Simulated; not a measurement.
# ErP, BLYP: a self-consistent calculation at fixed positions

Program: an electronic-structure code (development build), plane waves with its own PAW datasets. The cell is a known structure type with other elements put in, at an estimated volume. It was generated, and needn't be a real material.

## Input

Lengths are in Å, energies in eV and positions fractional. Keys for the starting density, mixing and convergence are left out.

```yaml
crystal:
  lattice:
    - [0.0, 2.765946, 2.765946]
    - [2.765946, 0.0, 2.765946]
    - [2.765946, 2.765946, 0.0]
  atoms:
    - { symbol: Er, position: [0.0, 0.0, 0.0] }
    - { symbol: P, position: [0.5, 0.5, 0.5] }
kpoints:
  mp_grid: { grid: [6, 6, 6], shift: [0.0, 0.0, 0.0] }
magnetization:
  spin_polarized: false
scf:
  occupations: { method: methfessel_paxton, width: 0.0135 }
  lower_state_search: "off"
hamiltonian:
  pseudopotentials: { kind: paw }
  xc: blyp
basis:
  ecutwfc: 420
```

## Result

- Free energy: -12870.7127 eV per cell, -6435.3563 eV per atom (its zero depends on the PAW datasets)
- Energy extrapolated to zero smearing: -12870.7125 eV per cell
- Valence electrons: 27
- k-points at the start of the run: 16
- Spin: not polarised

Electrons near each atom are the smooth valence density's integral over a sphere (radii in Å: Er 1.40, P 1.39). The spheres may overlap, only waves up to 11 Å⁻¹ are summed, and the values aren't ionic charges.

| Atom | Electrons |
|---|---|
| Er 1 | 20.09 |
| P 2 | 4.69 |

Long-wave Fourier components of the smooth valence density, as its integral over the cell times exp(-iG·r), in electrons:

| h k l | d, Å | Re | Im |
|---|---|---|---|
| 0 0 1 | 3.194 | 13.0 | 0.00 |
| 0 1 0 | 3.194 | 13.0 | 0.00 |
| 1 0 0 | 3.194 | 13.0 | 0.00 |
| 1 1 1 | 3.194 | 13.0 | 0.00 |
| 0 1 1 | 2.766 | 15.3 | 0.00 |
| 1 0 1 | 2.766 | 15.3 | 0.00 |
| 1 1 0 | 2.766 | 15.3 | 0.00 |
| 0 1 -1 | 1.956 | 10.2 | 0.00 |
| 1 0 -1 | 1.956 | 10.2 | 0.00 |
| 1 1 2 | 1.956 | 10.2 | 0.00 |
| 1 2 1 | 1.956 | 10.2 | 0.00 |
| 1 -1 0 | 1.956 | 10.2 | 0.00 |
| 2 1 1 | 1.956 | 10.2 | 0.00 |
| 0 1 2 | 1.668 | 8.11 | 0.00 |

This state isn't known to be the ground state.
